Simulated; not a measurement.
# N6La3Ti2, r2SCAN: a self-consistent calculation at fixed positions

Program: an electronic-structure code (development build), plane waves with its own PAW datasets. The cell is a known structure type with other elements put in, then strained and with its atoms displaced. It was generated, and needn't be a real material.

## Input

Lengths are in Å, energies in eV and positions fractional. Keys for the starting density, mixing and convergence are left out.

```yaml
crystal:
  lattice:
    - [-0.019766, 3.931611, -0.020936]
    - [3.928952, -0.019766, -0.009096]
    - [1.978137, 2.010112, -10.181261]
  atoms:
    - { symbol: "N", position: [0.912576, 0.442982, 0.1672] }
    - { symbol: "N", position: [0.414143, 0.911447, 0.195736] }
    - { symbol: "N", position: [0.108645, 0.551001, 0.816115] }
    - { symbol: "N", position: [0.575849, 0.081982, 0.846455] }
    - { symbol: La, position: [0.971897, 0.017873, 0.995588] }
    - { symbol: Ti, position: [0.390279, 0.400473, 0.203013] }
    - { symbol: Ti, position: [0.585413, 0.6128, 0.805677] }
    - { symbol: "N", position: [0.284678, 0.276462, 0.37378] }
    - { symbol: "N", position: [0.76005, 0.659492, 0.608301] }
    - { symbol: La, position: [0.84032, 0.785247, 0.355145] }
    - { symbol: La, position: [0.122196, 0.140459, 0.654118] }
kpoints:
  mp_grid: { grid: [5, 5, 2], shift: [0.0, 0.0, 0.0] }
magnetization:
  spin_polarized: false
scf:
  occupations: { method: fermi_dirac }
  lower_state_search: "off"
hamiltonian:
  pseudopotentials: { kind: paw }
  xc: r2scan
basis:
  ecutwfc: 500
```

## Result

- Free energy: -26127.5725 eV per cell, -2375.2339 eV per atom (its zero depends on the PAW datasets)
- Energy extrapolated to zero smearing: -26127.5055 eV per cell
- Valence electrons: 87
- k-points at the start of the run: 26
- Spin: not polarised

Electrons near each atom are the smooth valence density's integral over a sphere (radii in Å: N 1.02, La 1.40, Ti 1.40). The spheres may overlap, only waves up to 11 Å⁻¹ are summed, and the values aren't ionic charges.

| Atom | Electrons |
|---|---|
| N 1 | 4.93 |
| N 2 | 4.95 |
| N 3 | 5.02 |
| N 4 | 4.99 |
| La 5 | 8.31 |
| Ti 6 | 12.48 |
| Ti 7 | 11.96 |
| N 8 | 4.94 |
| N 9 | 4.79 |
| La 10 | 8.26 |
| La 11 | 8.27 |

Long-wave Fourier components of the smooth valence density, as its integral over the cell times exp(-iG·r), in electrons:

| h k l | d, Å | Re | Im |
|---|---|---|---|
| 0 0 1 | 10.166 | 6.97 | -0.36 |
| 0 0 2 | 5.083 | -22.3 | 2.42 |
| 1 0 1 | 3.868 | -9.81 | 1.77 |
| 0 1 1 | 3.861 | -5.16 | -0.38 |
| 0 1 0 | 3.854 | -6.39 | 0.52 |
| 1 0 0 | 3.852 | -2.11 | 0.17 |
| 1 0 2 | 3.417 | 9.02 | 0.31 |
| 0 1 2 | 3.406 | 7.67 | 0.26 |
| 0 1 -1 | 3.392 | 6.40 | -2.34 |
| 0 0 3 | 3.389 | -9.00 | 3.23 |
| 1 0 -1 | 3.385 | 4.42 | -1.20 |
| 1 0 3 | 2.842 | 17.9 | -1.92 |
| 0 1 3 | 2.832 | 17.2 | 0.04 |
| 0 1 -2 | 2.819 | 15.7 | -1.72 |

This state isn't known to be the ground state.
